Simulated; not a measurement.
# O4Na2Mn2, PBE +U: a self-consistent calculation at fixed positions

Program: an electronic-structure code (development build), plane waves with its own PAW datasets. The cell is strained, with displaced atoms. It was generated, and needn't be a real material.

## Input

Lengths are in Å, energies in eV and positions fractional. Keys for the starting density, mixing and convergence are left out.

```yaml
crystal:
  lattice:
    - [2.897965, 0.047792, 0.019093]
    - [0.105949, 6.440765, 0.090279]
    - [0.031956, 0.068158, 4.982161]
  atoms:
    - { symbol: O, position: [0.254424, 0.147265, 0.731136] }
    - { symbol: O, position: [0.742738, 0.827334, 0.229361] }
    - { symbol: Na, position: [0.24162, 0.125354, 0.25894] }
    - { symbol: Na, position: [0.755126, 0.874826, 0.779454] }
    - { symbol: O, position: [0.280981, 0.554206, 0.728603] }
    - { symbol: O, position: [0.735269, 0.46802, 0.227618] }
    - { symbol: Mn, position: [0.250035, 0.639125, 0.233461], spin: 4.5, spin_axis: [-0.91866, -0.38464, -0.09005] }
    - { symbol: Mn, position: [0.679235, 0.349799, 0.825444], spin: 4.5, spin_axis: [0.07, -0.70674, -0.704] }
kpoints:
  mp_grid: { grid: [6, 3, 4], shift: [0.0, 0.0, 0.5] }
magnetization:
  noncollinear: true
  spin_orbit: false
scf:
  occupations: { method: gaussian, width: 0.2769 }
hamiltonian:
  pseudopotentials: { kind: paw }
  xc: pbe
  hubbard:
    sites: [{ species: Mn, l: d, u_eff: 1.79 }]
    projectors: all-electron-ortho-atomic
basis:
  ecutwfc: 420
```

## Result

- Free energy: -13040.7158 eV per cell, -1630.0895 eV per atom (its zero depends on the PAW datasets)
- Energy extrapolated to zero smearing: -13040.7158 eV per cell
- Valence electrons: 72
- k-points at the start of the run: 72
- Spin: spinor wavefunctions
- Total spin moment of the cell: about (0.0, 0.0, 0.0) μB

Electrons near each atom are the smooth valence density's integral over a sphere (radii in Å: O 0.95, Na 1.40, Mn 1.40). The spheres may overlap, only waves up to 11 Å⁻¹ are summed, and the values aren't ionic charges. The spin moments are the program's own, under a smooth weight round each atom that overlaps its neighbours', so an atom can show some of a neighbour's spin and they needn't add up to the total.

| Atom | Electrons | Spin moment (x, y, z), μB |
|---|---|---|
| O 1 | 5.66 | 0.24, -0.08, -0.15 |
| O 2 | 5.74 | -0.35, 0.11, 0.21 |
| Na 3 | 8.39 | 0.01, 0.00, -0.01 |
| Na 4 | 8.51 | 0.00, 0.00, 0.00 |
| O 5 | 5.66 | 0.21, -0.07, -0.13 |
| O 6 | 5.80 | -0.34, 0.11, 0.21 |
| Mn 7 | 15.57 | -2.77, 0.89, 1.71 |
| Mn 8 | 14.96 | 2.76, -0.92, -1.73 |

Eigenvalues of the Hubbard occupation matrices (spin and orbital together):

- Mn 7 3d: 0.09 0.11 0.12 0.14 0.31 0.45 0.96 0.99 0.99 1.00
- Mn 8 3d: 0.08 0.12 0.13 0.14 0.29 0.49 0.98 0.99 0.99 1.00

Long-wave Fourier components of the smooth valence density, as the integral over the cell of the density times exp(-iG·r), in electrons:

| h k l | d, Å | Re | Im |
|---|---|---|---|
| 0 1 0 | 6.436 | -9.88 | 0.70 |
| 0 0 1 | 4.980 | 8.19 | -1.37 |
| 0 1 1 | 3.992 | 9.74 | 0.77 |
| 0 1 -1 | 3.888 | -16.3 | -3.54 |
| 0 2 0 | 3.218 | -1.17 | -2.07 |
| 1 0 0 | 2.897 | -5.40 | -0.85 |
| 0 2 1 | 2.737 | -20.1 | 5.90 |
| 1 1 0 | 2.674 | 4.22 | 3.26 |
| 0 2 -1 | 2.670 | 16.7 | 6.54 |
| 1 -1 0 | 2.610 | 3.30 | -2.62 |
| 1 0 1 | 2.517 | -14.8 | 2.37 |
| 1 0 -1 | 2.491 | 11.3 | 10.2 |
| 0 0 2 | 2.490 | -41.0 | 4.39 |
| 1 1 1 | 2.379 | -0.73 | 2.55 |

This state isn't known to be the ground state.
